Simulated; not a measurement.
# AuCrS2, B3LYP: a self-consistent calculation at fixed positions

Program: an electronic-structure code (development build), plane waves with its own PAW datasets. The cell is strained, with displaced atoms. It was generated, and needn't be a real material.

## Input

Lengths are in Å, energies in eV and positions fractional. Keys for the starting density, mixing and convergence are left out.

```yaml
crystal:
  lattice:
    - [1.748836, 3.029953, -0.066519]
    - [-1.704917, 3.004596, -0.023863]
    - [-1.807192, 0.88587, 7.348966]
  atoms:
    - { symbol: Au, position: [0.859723, 0.304353, 0.495094] }
    - { symbol: Cr, position: [0.313323, 0.341405, 0.997626], spin: 3.0 }
    - { symbol: S, position: [0.934412, 0.133495, 0.815486] }
    - { symbol: S, position: [0.719065, 0.568222, 0.17934] }
kpoints:
  mp_grid: { grid: [4, 4, 1], shift: [0, 0, 0] }
magnetization:
  spin_polarized: true
scf:
  occupations: { method: methfessel_paxton, width: 0.0369 }
hamiltonian:
  pseudopotentials: { kind: paw }
  xc: b3lyp
basis:
  ecutwfc: 420
```

## Result

The hybrid ran on the mesh above. Its free energy and density were then corrected to a 6×6×3 mesh, by adding the change that a BLYP run showed between the two meshes.

- Free energy: -18363.4589 eV per cell, -4590.8647 eV per atom (its zero depends on the PAW datasets)
- Valence electrons: 45
- k-points at the start of the run: 10
- Spin: collinear
- Total spin moment of the cell: about 3.0 μB

Electrons near each atom are the smooth valence density's integral over a sphere (radii in Å: Au 1.40, Cr 1.40, S 1.32). The spheres may overlap, only waves up to 11 Å⁻¹ are summed, and the values aren't ionic charges. The spin moments are the program's own, from other spheres that don't overlap.

| Atom | Electrons | Spin moment, μB |
|---|---|---|
| Au 1 | 17.85 | 0.00 |
| Cr 2 | 13.42 | 2.73 |
| S 3 | 5.55 | -0.05 |
| S 4 | 5.57 | -0.05 |

Long-wave Fourier components of the smooth valence density, as its integral over the cell times exp(-iG·r), in electrons:

| h k l | d, Å | Re | Im |
|---|---|---|---|
| 0 0 1 | 7.339 | -0.18 | -0.27 |
| 0 0 2 | 3.669 | 19.5 | 1.01 |
| 1 1 0 | 3.000 | 2.52 | -5.96 |
| 1 0 0 | 2.973 | 5.65 | 3.96 |
| 0 1 1 | 2.954 | 1.01 | 6.51 |
| 1 0 -1 | 2.935 | -11.8 | -18.2 |
| 1 1 1 | 2.887 | -11.9 | 18.1 |
| 0 1 0 | 2.871 | -9.28 | -19.0 |
| 1 1 -1 | 2.678 | -8.25 | 12.9 |
| 0 1 2 | 2.626 | -5.23 | -14.2 |
| 1 0 1 | 2.606 | -7.76 | -12.7 |
| 1 0 -2 | 2.530 | 1.52 | -3.48 |
| 0 1 -1 | 2.460 | -3.02 | -0.47 |
| 1 1 2 | 2.455 | -0.92 | 1.63 |

This state isn't known to be the ground state. A hybrid can settle in a wrong state on a partly filled d or f shell, so these values are doubtful.
